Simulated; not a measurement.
# GaPd3La, revPBE: a self-consistent calculation at fixed positions

Program: an electronic-structure code (development build), plane waves with its own PAW datasets. The cell is a known structure type with other elements put in, then strained and with its atoms displaced. It was generated, and needn't be a real material.

## Input

Lengths are in Å, energies in eV and positions fractional. Keys for the starting density, mixing and convergence are left out.

```yaml
crystal:
  lattice:
    - [4.430751, -4.0e-06, -0.000577]
    - [-4.0e-06, 4.432766, 0.00082]
    - [-0.000577, 0.00082, 4.431174]
  atoms:
    - { symbol: Ga, position: [0.494286, 0.508124, 0.477502] }
    - { symbol: Pd, position: [0.006176, 0.496285, 0.527095] }
    - { symbol: Pd, position: [0.475337, 0.985544, 0.514346] }
    - { symbol: Pd, position: [0.491953, 0.505327, 0.987207] }
    - { symbol: La, position: [0.993752, 0.009001, 0.965092] }
kpoints:
  mp_grid: { grid: [4, 4, 4], shift: [0.0, 0.0, 0.0] }
magnetization:
  spin_polarized: false
scf:
  occupations: { method: tetrahedron }
  lower_state_search: "off"
hamiltonian:
  pseudopotentials: { kind: paw }
  xc: revpbe
basis:
  ecutwfc: 420
```

## Result

- Free energy: -30979.4161 eV per cell, -6195.8832 eV per atom (its zero depends on the PAW datasets)
- Valence electrons: 78
- k-points at the start of the run: 36
- Spin: not polarised

Electrons near each atom are the smooth valence density's integral over a sphere (radii in Å: Ga 1.40, Pd 1.40, La 1.40). The spheres may overlap, only waves up to 11 Å⁻¹ are summed, and the values aren't ionic charges.

| Atom | Electrons |
|---|---|
| Ga 1 | 13.79 |
| Pd 2 | 17.64 |
| Pd 3 | 17.66 |
| Pd 4 | 17.63 |
| La 5 | 8.24 |

Long-wave Fourier components of the smooth valence density, as its integral over the cell times exp(-iG·r), in electrons:

| h k l | d, Å | Re | Im |
|---|---|---|---|
| 0 1 0 | 4.433 | -18.8 | 1.66 |
| 0 0 1 | 4.431 | -18.6 | 4.90 |
| 1 0 0 | 4.431 | -18.6 | -3.70 |
| 0 1 1 | 3.135 | 1.28 | -0.80 |
| 1 -1 0 | 3.134 | 1.43 | 2.22 |
| 1 1 0 | 3.134 | 1.84 | -2.78 |
| 1 0 -1 | 3.134 | 1.12 | -0.07 |
| 0 1 -1 | 3.133 | 1.21 | -1.46 |
| 1 0 1 | 3.133 | 1.55 | 4.48 |
| 1 -1 -1 | 2.559 | 24.7 | 2.75 |
| 1 1 1 | 2.559 | 24.6 | 0.23 |
| 1 1 -1 | 2.558 | 24.2 | 4.86 |
| 1 -1 1 | 2.558 | 24.6 | -1.93 |
| 0 2 0 | 2.216 | 34.9 | 0.39 |

This state isn't known to be the ground state.
